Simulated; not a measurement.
# RuF2, r2SCAN: a self-consistent calculation at fixed positions

Program: an electronic-structure code (development build), plane waves with its own PAW datasets. The cell is a known structure type with other elements put in, at an estimated volume. It was generated, and needn't be a real material.

## Input

Lengths are in Å, energies in eV and positions fractional. Keys for the starting density, mixing and convergence are left out.

```yaml
crystal:
  lattice:
    - [0.011837, -1.543545, 2.504089]
    - [0.844324, -1.292203, -2.504089]
    - [4.279983, 1.292203, 2.504089]
  atoms:
    - { symbol: Ru, position: [0.0, 0.0, 0.0] }
    - { symbol: F, position: [0.75, 0.25, 0.75] }
    - { symbol: F, position: [0.25, 0.75, 0.25] }
kpoints:
  mp_grid: { grid: [7, 7, 4], shift: [0.0, 0.0, 0.0] }
magnetization:
  spin_polarized: false
scf:
  occupations: { method: gaussian, width: 0.0159 }
  lower_state_search: "off"
hamiltonian:
  pseudopotentials: { kind: paw }
  xc: r2scan
basis:
  ecutwfc: 500
```

## Result

- Free energy: -7507.6167 eV per cell, -2502.5389 eV per atom (its zero depends on the PAW datasets)
- Energy extrapolated to zero smearing: -7507.6167 eV per cell
- Valence electrons: 30
- k-points at the start of the run: 60
- Spin: not polarised

Electrons near each atom are the smooth valence density's integral over a sphere (radii in Å: Ru 1.40, F 0.96). The spheres may overlap, only waves up to 11 Å⁻¹ are summed, and the values aren't ionic charges.

| Atom | Electrons |
|---|---|
| Ru 1 | 15.26 |
| F 2 | 6.75 |
| F 3 | 6.75 |

Long-wave Fourier components of the smooth valence density, as its integral over the cell times exp(-iG·r), in electrons:

| h k l | d, Å | Re | Im |
|---|---|---|---|
| 0 0 1 | 4.833 | 12.8 | 0.00 |
| 1 0 0 | 2.520 | 8.08 | 0.00 |
| 0 1 0 | 2.520 | 8.08 | 0.00 |
| 1 -1 1 | 2.504 | 8.02 | 0.00 |
| 0 0 2 | 2.417 | -1.58 | 0.00 |
| 1 0 1 | 2.414 | -1.74 | 0.00 |
| 0 1 -1 | 2.414 | -1.74 | 0.00 |
| 1 -1 0 | 2.397 | -1.76 | 0.00 |
| 0 1 1 | 2.090 | 14.5 | 0.00 |
| 1 0 -1 | 2.090 | 14.5 | 0.00 |
| 1 -1 2 | 2.083 | 14.5 | 0.00 |
| 1 0 2 | 1.920 | 5.55 | 0.00 |
| 0 1 -2 | 1.920 | 5.55 | 0.00 |
| 1 -1 -1 | 1.910 | 5.49 | 0.00 |

This state isn't known to be the ground state.
